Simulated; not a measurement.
# C2O3NBH2, PBE: a self-consistent calculation at fixed positions

Program: an electronic-structure code (development build), plane waves with its own PAW datasets. The system is an isolated atom, molecule or cluster in a periodic box.

## Input

Lengths are in Å, energies in eV and positions fractional. Keys for the starting density, mixing and convergence are left out.

```yaml
crystal:
  lattice:
    - [14.258304, 0.0, 0.0]
    - [0.0, 11.505327, 0.0]
    - [0.0, 0.0, 13.064237]
  atoms:
    - { symbol: C, position: [0.436234429, 0.499482028, 0.47896237] }
    - { symbol: O, position: [0.493264052, 0.477779488, 0.406543938] }
    - { symbol: O, position: [0.463856288, 0.562780151, 0.565033822] }
    - { symbol: "N", position: [0.531366379, 0.494510708, 0.614085412], spin: -1.0 }
    - { symbol: C, position: [0.622334393, 0.492263514, 0.54970879], spin: 1.0 }
    - { symbol: B, position: [0.586328502, 0.457230658, 0.441701281] }
    - { symbol: O, position: [0.355915699, 0.462090134, 0.487358942] }
    - { symbol: H, position: [0.640867652, 0.584267235, 0.540273782] }
    - { symbol: H, position: [0.644084301, 0.415732765, 0.385914588] }
kpoints:
  mp_grid: { grid: [1, 1, 1], shift: [0.0, 0.0, 0.0] }
magnetization:
  spin_polarized: true
scf:
  occupations: { method: gaussian, width: 0.0136 }
hamiltonian:
  pseudopotentials: { kind: paw }
  xc: pbe
basis:
  ecutwfc: 420
```

## Result

- Free energy: -2767.5841 eV per cell, -307.5093 eV per atom (its zero depends on the PAW datasets)
- Energy extrapolated to zero smearing: -2767.5841 eV per cell
- Valence electrons: 36
- k-points at the start of the run: 1
- Spin: collinear
- Total spin moment of the cell: about 0.0 μB

Electrons near each atom are the smooth valence density's integral over a sphere (radii in Å: C 1.06, O 0.95, N 1.02, B 1.15, H 0.66). The spheres may overlap, only waves up to 11 Å⁻¹ are summed, and the values aren't ionic charges. The spin moments are the program's own, from other spheres that don't overlap.

| Atom | Electrons | Spin moment, μB |
|---|---|---|
| C 1 | 5.90 | -0.01 |
| O 2 | 6.09 | 0.02 |
| O 3 | 5.94 | 0.00 |
| N 4 | 5.01 | -0.40 |
| C 5 | 4.16 | 0.16 |
| B 6 | 3.84 | 0.00 |
| O 7 | 5.91 | -0.01 |
| H 8 | 0.84 | -0.02 |
| H 9 | 0.79 | 0.00 |

Long-wave Fourier components of the smooth valence density, as its integral over the cell times exp(-iG·r), in electrons:

| h k l | d, Å | Re | Im |
|---|---|---|---|
| 1 0 0 | 14.258 | -30.1 | -1.30 |
| 0 0 1 | 13.064 | -31.6 | 1.19 |
| 0 1 0 | 11.505 | -33.8 | -1.17 |
| 1 0 1 | 9.632 | 25.4 | 0.57 |
| 1 0 -1 | 9.632 | 27.0 | 3.04 |
| 1 1 0 | 8.954 | 28.2 | 1.77 |
| 1 -1 0 | 8.954 | 28.4 | 0.89 |
| 0 1 1 | 8.634 | 27.7 | -0.16 |
| 0 1 -1 | 8.634 | 31.7 | 2.04 |
| 1 1 1 | 7.386 | -21.9 | -1.03 |
| 1 1 -1 | 7.386 | -26.9 | -3.12 |
| 1 -1 1 | 7.386 | -25.7 | -0.32 |
| 1 -1 -1 | 7.386 | -24.0 | -2.70 |
| 2 0 0 | 7.129 | 16.8 | 1.76 |

This state isn't known to be the ground state.
